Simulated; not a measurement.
# I6Cs2Te, PBE: a self-consistent calculation at fixed positions

Program: an electronic-structure code (development build), plane waves with its own PAW datasets. The cell is strained, with displaced atoms. It was generated, and needn't be a real material.

## Input

Lengths are in Å, energies in eV and positions fractional. Keys for the starting density, mixing and convergence are left out.

```yaml
crystal:
  lattice:
    - [-0.0931, 6.187852, 5.833542]
    - [5.814383, 0.086168, 5.654274]
    - [5.926861, 6.121062, -0.02631]
  atoms:
    - { symbol: I, position: [0.758007, 0.268943, 0.233334] }
    - { symbol: I, position: [0.234892, 0.789855, 0.260906] }
    - { symbol: I, position: [0.22897, 0.748626, 0.822814] }
    - { symbol: I, position: [0.76733, 0.226816, 0.766519] }
    - { symbol: I, position: [0.26871, 0.241197, 0.734185] }
    - { symbol: I, position: [0.749242, 0.777273, 0.222497] }
    - { symbol: Cs, position: [0.265325, 0.224304, 0.261811] }
    - { symbol: Cs, position: [0.717644, 0.735953, 0.801161] }
    - { symbol: Te, position: [0.987681, 0.05612, 0.003858] }
kpoints:
  mp_grid: { grid: [3, 3, 3], shift: [0.5, 0.0, 0.0] }
magnetization:
  spin_polarized: false
scf:
  occupations: { method: fermi_dirac }
  lower_state_search: "off"
hamiltonian:
  pseudopotentials: { kind: paw }
  xc: pbe
basis:
  ecutwfc: 420
```

## Result

- Free energy: -63405.3230 eV per cell, -7045.0359 eV per atom (its zero depends on the PAW datasets)
- Energy extrapolated to zero smearing: -63405.3226 eV per cell
- Valence electrons: 136
- k-points at the start of the run: 14
- Spin: not polarised

Electrons near each atom are the smooth valence density's integral over a sphere (radii in Å: I 1.40, Cs 1.40, Te 1.40). The spheres may overlap, only waves up to 11 Å⁻¹ are summed, and the values aren't ionic charges.

| Atom | Electrons |
|---|---|
| I 1 | 15.16 |
| I 2 | 15.08 |
| I 3 | 15.11 |
| I 4 | 15.09 |
| I 5 | 15.11 |
| I 6 | 15.09 |
| Cs 7 | 6.68 |
| Cs 8 | 6.68 |
| Te 9 | 13.99 |

Long-wave Fourier components of the smooth valence density, as the integral over the cell of the density times exp(-iG·r), in electrons:

| h k l | d, Å | Re | Im |
|---|---|---|---|
| 1 0 0 | 6.973 | 15.9 | 1.05 |
| 0 0 1 | 6.869 | 25.7 | -2.08 |
| 1 1 1 | 6.821 | 15.1 | -4.30 |
| 0 1 0 | 6.691 | 21.0 | -4.84 |
| 1 0 1 | 6.110 | 29.3 | 3.76 |
| 0 1 1 | 5.914 | 29.6 | 0.83 |
| 1 1 0 | 5.753 | 29.0 | -4.69 |
| 1 1 2 | 4.258 | -1.02 | 12.6 |
| 2 1 1 | 4.244 | -4.60 | -1.27 |
| 1 -1 0 | 4.241 | -4.55 | 0.65 |
| 1 0 -1 | 4.199 | -2.36 | 5.32 |
| 0 1 -1 | 4.135 | -5.68 | 6.25 |
| 1 2 1 | 4.053 | -7.14 | -3.69 |
| 2 0 1 | 3.688 | 0.88 | 1.92 |

This state isn't known to be the ground state.
